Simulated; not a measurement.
# Eu2Se8Ir2P2, PBE: a self-consistent calculation at fixed positions

Program: an electronic-structure code (development build), plane waves with its own PAW datasets. The cell is a known structure type with other elements put in, at an estimated volume. It was generated, and needn't be a real material.

## Input

Lengths are in Å, energies in eV and positions fractional. Keys for the starting density, mixing and convergence are left out.

```yaml
crystal:
  lattice:
    - [6.512713, 0.0, 0.0]
    - [0.0, 6.612778, 0.0]
    - [-2.612057, 0.0, 8.196027]
  atoms:
    - { symbol: Eu, position: [0.7287, 0.25, 0.54747], spin: 7.0 }
    - { symbol: Eu, position: [0.2713, 0.75, 0.45253], spin: 7.0 }
    - { symbol: Se, position: [0.0993, 0.25, 0.845] }
    - { symbol: Se, position: [0.9007, 0.75, 0.155] }
    - { symbol: Se, position: [0.1298, 0.25, 0.4471] }
    - { symbol: Se, position: [0.8702, 0.75, 0.5529] }
    - { symbol: Se, position: [0.4951, 0.0018, 0.2558] }
    - { symbol: Se, position: [0.5049, 0.5018, 0.7442] }
    - { symbol: Se, position: [0.5049, 0.9982, 0.7442] }
    - { symbol: Se, position: [0.4951, 0.4982, 0.2558] }
    - { symbol: Ir, position: [0.7735, 0.25, 0.0695], spin: -1.0 }
    - { symbol: Ir, position: [0.2265, 0.75, 0.9305], spin: -1.0 }
    - { symbol: P, position: [0.3015, 0.25, 0.6963] }
    - { symbol: P, position: [0.6985, 0.75, 0.3037] }
kpoints:
  mp_grid: { grid: [3, 3, 3], shift: [0.0, 0.0, 0.5] }
magnetization:
  spin_polarized: true
scf:
  occupations: { method: fermi_dirac }
hamiltonian:
  pseudopotentials: { kind: paw }
  xc: pbe
total_charge: -1
basis:
  ecutwfc: 420
```

## Result

- Free energy: -86655.3316 eV per cell, -6189.6665 eV per atom (its zero depends on the PAW datasets)
- Energy extrapolated to zero smearing: -86655.0704 eV per cell
- Valence electrons: 207
- k-points at the start of the run: 10
- Spin: collinear

Electrons near each atom are the smooth valence density's integral over a sphere (radii in Å: Eu 1.40, Se 1.40, Ir 1.40, P 1.39). The spheres may overlap, only waves up to 11 Å⁻¹ are summed, and the values aren't ionic charges. The spin moments are the program's own, from other spheres that don't overlap.

| Atom | Electrons | Spin moment, μB |
|---|---|---|
| Eu 1 | 14.83 | 6.64 |
| Eu 2 | 14.83 | 6.64 |
| Se 3 | 15.18 | -0.03 |
| Se 4 | 15.18 | -0.03 |
| Se 5 | 15.26 | -0.02 |
| Se 6 | 15.26 | -0.02 |
| Se 7 | 15.27 | -0.05 |
| Se 8 | 15.27 | -0.05 |
| Se 9 | 15.27 | -0.05 |
| Se 10 | 15.27 | -0.05 |
| Ir 11 | 15.39 | -1.59 |
| Ir 12 | 15.39 | -1.59 |
| P 13 | 5.84 | 0.00 |
| P 14 | 5.84 | 0.00 |

Long-wave Fourier components of the smooth valence density, as its integral over the cell times exp(-iG·r), in electrons:

| h k l | d, Å | Re | Im |
|---|---|---|---|
| 0 0 1 | 8.196 | -17.4 | 0.00 |
| 1 0 0 | 6.205 | -16.3 | 0.00 |
| 1 0 -1 | 5.881 | -11.1 | 0.00 |
| 0 1 1 | 5.146 | 15.8 | 0.00 |
| 0 1 -1 | 5.146 | -15.8 | 0.00 |
| 1 1 0 | 4.525 | 10.8 | 0.00 |
| 1 -1 0 | 4.525 | -10.8 | 0.00 |
| 1 1 -1 | 4.394 | 3.02 | 0.00 |
| 1 -1 -1 | 4.394 | -3.02 | 0.00 |
| 1 0 1 | 4.352 | 17.9 | 0.00 |
| 0 0 2 | 4.098 | -8.34 | 0.00 |
| 1 0 -2 | 4.028 | 3.36 | 0.00 |
| 1 1 1 | 3.635 | 17.5 | 0.00 |
| 1 -1 1 | 3.635 | -17.5 | 0.00 |

This state isn't known to be the ground state.
